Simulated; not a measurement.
# GeBi2, r2SCANh: a self-consistent calculation at fixed positions

Program: an electronic-structure code (development build), plane waves with its own PAW datasets. The cell is a known structure type with other elements put in, then strained and with its atoms displaced. It was generated, and needn't be a real material.

## Input

Lengths are in Å, energies in eV and positions fractional. Keys for the starting density, mixing and convergence are left out.

```yaml
crystal:
  lattice:
    - [2.564713, 4.431816, -0.003172]
    - [-2.570577, 4.435202, -0.001687]
    - [-0.001044, -0.001973, 3.598197]
  atoms:
    - { symbol: Ge, position: [0.993603, 0.991729, 0.006984] }
    - { symbol: Bi, position: [0.343145, 0.323848, 0.498187] }
    - { symbol: Bi, position: [0.660485, 0.665037, 0.514867] }
kpoints:
  mp_grid: { grid: [3, 3, 3], shift: [0, 0, 0] }
magnetization:
  spin_polarized: false
scf:
  occupations: { method: fermi_dirac }
hamiltonian:
  pseudopotentials: { kind: paw }
  xc: r2scanh
basis:
  ecutwfc: 500
```

## Result

The hybrid ran on the mesh above. Its free energy and density were then corrected to a 4×4×5 mesh, by adding the change that an r2SCAN run showed between the two meshes.

- Free energy: -29120.6220 eV per cell, -9706.8740 eV per atom (its zero depends on the PAW datasets)
- Valence electrons: 44
- k-points at the start of the run: 14
- Spin: not polarised

Electrons near each atom are the smooth valence density's integral over a sphere (radii in Å: Ge 1.40, Bi 1.40). The spheres may overlap, only waves up to 11 Å⁻¹ are summed, and the values aren't ionic charges.

| Atom | Electrons |
|---|---|
| Ge 1 | 12.46 |
| Bi 2 | 12.83 |
| Bi 3 | 12.83 |

Long-wave Fourier components of the smooth valence density, as its integral over the cell times exp(-iG·r), in electrons:

| h k l | d, Å | Re | Im |
|---|---|---|---|
| 0 1 0 | 4.446 | 1.08 | 0.23 |
| 1 0 0 | 4.441 | -0.30 | 0.60 |
| 1 1 0 | 4.434 | 1.07 | 0.82 |
| 0 0 1 | 3.598 | -8.12 | 0.30 |
| 1 0 -1 | 2.797 | 17.7 | 1.02 |
| 0 1 -1 | 2.797 | 16.7 | 1.46 |
| 0 1 1 | 2.797 | 15.4 | 0.04 |
| 1 1 -1 | 2.795 | 15.3 | 1.65 |
| 1 0 1 | 2.794 | 16.4 | -0.41 |
| 1 1 1 | 2.792 | 16.8 | 0.31 |
| 1 -1 0 | 2.568 | 21.7 | -0.71 |
| 1 2 0 | 2.563 | 21.6 | 2.00 |
| 2 1 0 | 2.560 | 21.6 | 1.30 |
| 0 2 0 | 2.223 | 2.20 | 0.42 |

This state isn't known to be the ground state.
